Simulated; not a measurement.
# Li2Au2, r2SCAN: a self-consistent calculation at fixed positions

Program: an electronic-structure code (development build), plane waves with its own PAW datasets. The cell is a known structure type with other elements put in, then strained and with its atoms displaced. It was generated, and needn't be a real material.

## Input

Lengths are in Å, energies in eV and positions fractional. Keys for the starting density, mixing and convergence are left out.

```yaml
crystal:
  lattice:
    - [4.281529, -0.011065, 0.079203]
    - [-0.007325, 2.771745, -0.043674]
    - [0.080863, -0.067359, 4.3192]
  atoms:
    - { symbol: Li, position: [0.269311, 0.953373, 0.298989] }
    - { symbol: Li, position: [0.742719, 0.997731, 0.683088] }
    - { symbol: Au, position: [0.242485, 0.568427, 0.781847] }
    - { symbol: Au, position: [0.745807, 0.53476, 0.17379] }
kpoints:
  mp_grid: { grid: [4, 6, 4], shift: [0.0, 0.0, 0.0] }
magnetization:
  spin_polarized: false
scf:
  occupations: { method: fermi_dirac }
  lower_state_search: "off"
hamiltonian:
  pseudopotentials: { kind: paw }
  xc: r2scan
basis:
  ecutwfc: 500
```

## Result

- Free energy: -26738.6860 eV per cell, -6684.6715 eV per atom (its zero depends on the PAW datasets)
- Energy extrapolated to zero smearing: -26738.6637 eV per cell
- Valence electrons: 44
- k-points at the start of the run: 52
- Spin: not polarised

Electrons near each atom are the smooth valence density's integral over a sphere (radii in Å: Li 1.40, Au 1.40). The spheres may overlap, only waves up to 11 Å⁻¹ are summed, and the values aren't ionic charges.

| Atom | Electrons |
|---|---|
| Li 1 | 3.53 |
| Li 2 | 3.46 |
| Au 3 | 18.08 |
| Au 4 | 18.07 |

Long-wave Fourier components of the smooth valence density, as the integral over the cell of the density times exp(-iG·r), in electrons:

| h k l | d, Å | Re | Im |
|---|---|---|---|
| 0 0 1 | 4.315 | 8.15 | 1.29 |
| 1 0 0 | 4.279 | -0.09 | 0.03 |
| 1 0 1 | 3.097 | 19.0 | 3.96 |
| 1 0 -1 | 2.984 | -18.2 | 1.91 |
| 0 1 0 | 2.771 | -17.0 | 7.48 |
| 0 1 -1 | 2.365 | -5.29 | 1.72 |
| 1 -1 0 | 2.330 | -2.64 | -0.59 |
| 1 1 0 | 2.321 | 1.80 | -0.46 |
| 0 1 1 | 2.299 | -8.05 | 1.23 |
| 0 0 2 | 2.158 | -14.2 | -3.66 |
| 2 0 0 | 2.140 | -18.6 | -0.92 |
| 1 -1 1 | 2.091 | -15.5 | -6.75 |
| 1 1 -1 | 2.049 | 15.7 | -5.73 |
| 1 1 1 | 2.039 | -15.9 | 1.45 |

This state isn't known to be the ground state.
